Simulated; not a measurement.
# TlS4, r2SCAN: a self-consistent calculation at fixed positions

Program: an electronic-structure code (development build), plane waves with its own PAW datasets. The system is an isolated atom, molecule or cluster in a periodic box.

## Input

Lengths are in Å, energies in eV and positions fractional. Keys for the starting density, mixing and convergence are left out.

```yaml
crystal:
  lattice:
    - [14.282907, 0.0, 0.0]
    - [0.0, 14.013365, 0.0]
    - [0.0, 0.0, 10.79575]
  atoms:
    - { symbol: Tl, position: [0.499439306, 0.496495738, 0.498847541] }
    - { symbol: S, position: [0.357311626, 0.434172489, 0.472727582] }
    - { symbol: S, position: [0.554034489, 0.364184385, 0.527272418] }
    - { symbol: S, position: [0.642688374, 0.572604222, 0.52377766] }
    - { symbol: S, position: [0.436853236, 0.635815615, 0.479467106] }
kpoints:
  mp_grid: { grid: [1, 1, 1], shift: [0.0, 0.0, 0.0] }
magnetization:
  spin_polarized: true
scf:
  occupations: { method: fermi_dirac }
hamiltonian:
  pseudopotentials: { kind: paw }
  xc: r2scan
basis:
  ecutwfc: 500
```

## Result

- Free energy: -15072.8203 eV per cell, -3014.5641 eV per atom (its zero depends on the PAW datasets)
- Energy extrapolated to zero smearing: -15072.7266 eV per cell
- Valence electrons: 37
- k-points at the start of the run: 1
- Spin: collinear
- Total spin moment of the cell: about 0.3 μB

Electrons near each atom are the smooth valence density's integral over a sphere (radii in Å: Tl 1.40, S 1.32). The spheres may overlap, only waves up to 11 Å⁻¹ are summed, and the values aren't ionic charges. The spin moments are the program's own, from other spheres that don't overlap.

| Atom | Electrons | Spin moment, μB |
|---|---|---|
| Tl 1 | 12.23 | 0.00 |
| S 2 | 5.14 | -0.27 |
| S 3 | 5.44 | -0.28 |
| S 4 | 5.04 | 0.41 |
| S 5 | 5.23 | 0.35 |

Long-wave Fourier components of the smooth valence density, as its integral over the cell times exp(-iG·r), in electrons:

| h k l | d, Å | Re | Im |
|---|---|---|---|
| 1 0 0 | 14.283 | -30.5 | -0.36 |
| 0 1 0 | 14.013 | -30.5 | -0.07 |
| 0 0 1 | 10.796 | -34.4 | 0.03 |
| 1 1 0 | 10.003 | 24.5 | 0.56 |
| 1 -1 0 | 10.003 | 25.8 | 0.09 |
| 1 0 1 | 8.612 | 26.5 | 0.25 |
| 1 0 -1 | 8.612 | 30.3 | 0.39 |
| 0 1 1 | 8.552 | 28.9 | 0.08 |
| 0 1 -1 | 8.552 | 27.9 | -0.01 |
| 1 1 1 | 7.337 | -22.0 | -0.45 |
| 1 1 -1 | 7.337 | -23.8 | -0.51 |
| 1 -1 1 | 7.337 | -21.9 | -0.14 |
| 1 -1 -1 | 7.337 | -26.3 | -0.05 |
| 2 0 0 | 7.141 | 16.6 | 0.53 |

This state isn't known to be the ground state.
